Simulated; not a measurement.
# Sb4Nb2, a composed functional: a self-consistent calculation at fixed positions

Program: an electronic-structure code (development build), plane waves with its own PAW datasets. The cell is a crystal's, with a point defect. It was generated, and needn't be a real material.

## Input

Lengths are in Å, energies in eV and positions fractional. Keys for the starting density, mixing and convergence are left out.

```yaml
crystal:
  lattice:
    - [-0.051848, 3.373382, 0.067762]
    - [5.425605, -1.759664, 0.000322]
    - [-1.075769, 1.565847, -7.039415]
  atoms:
    - { symbol: Sb, position: [0.465148, 0.706798, 0.835071], spin: 0.0 }
    - { symbol: Nb, position: [0.607861, 0.25758, 0.077761], spin: 1.0 }
    - { symbol: Sb, position: [0.745694, 0.22568, 0.542805], spin: 0.0 }
    - { symbol: Sb, position: [0.135715, 0.785495, 0.43256], spin: 0.0 }
    - { symbol: Nb, position: [0.155657, 0.14219, 0.820252], spin: 1.0 }
    - { symbol: Sb, position: [0.837222, 0.916464, 0.214483], spin: 0.0 }
kpoints:
  mp_grid: { grid: [3, 2, 2], shift: [0, 0, 0] }
magnetization:
  spin_polarized: true
scf:
  occupations: { method: fermi_dirac }
hamiltonian:
  pseudopotentials: { kind: paw }
  xc: { exchange: pbesol, correlation: pbesol, exx: { coeff: 0.208 } }
basis:
  ecutwfc: 420
```

## Result

The hybrid ran on the mesh above. Its free energy and density were then corrected to a 6×4×3 mesh, by adding the change that a PBEsol run showed between the two meshes.

- Free energy: -34730.3313 eV per cell, -5788.3885 eV per atom (its zero depends on the PAW datasets)
- Valence electrons: 86
- k-points at the start of the run: 8
- Spin: collinear, with every site's spin moment under 0.01 μB

Electrons near each atom are the smooth valence density's integral over a sphere (radii in Å: Sb 1.40, Nb 1.40). The spheres may overlap, only waves up to 11 Å⁻¹ are summed, and the values aren't ionic charges.

| Atom | Electrons |
|---|---|
| Sb 1 | 13.12 |
| Nb 2 | 11.58 |
| Sb 3 | 13.39 |
| Sb 4 | 13.52 |
| Nb 5 | 11.82 |
| Sb 6 | 13.69 |

Long-wave Fourier components of the smooth valence density, as its integral over the cell times exp(-iG·r), in electrons:

| h k l | d, Å | Re | Im |
|---|---|---|---|
| 0 0 1 | 7.062 | -0.33 | 1.55 |
| 0 1 0 | 5.334 | 18.0 | -0.61 |
| 0 1 -1 | 4.611 | -7.25 | 3.36 |
| 0 1 1 | 3.972 | 4.54 | -10.6 |
| 0 0 2 | 3.531 | 0.85 | 6.49 |
| 0 1 -2 | 3.178 | 12.3 | -9.86 |
| 1 -1 1 | 3.170 | 6.09 | 6.82 |
| 1 0 0 | 3.162 | 0.09 | 6.64 |
| 1 -1 0 | 3.158 | -3.11 | 1.03 |
| 1 0 1 | 3.051 | -0.54 | -9.09 |
| 0 1 2 | 2.756 | -22.4 | -10.9 |
| 1 0 -1 | 2.745 | -20.5 | 7.68 |
| 1 -1 2 | 2.684 | -25.7 | -7.87 |
| 0 2 0 | 2.667 | -25.0 | -1.50 |

This state isn't known to be the ground state.
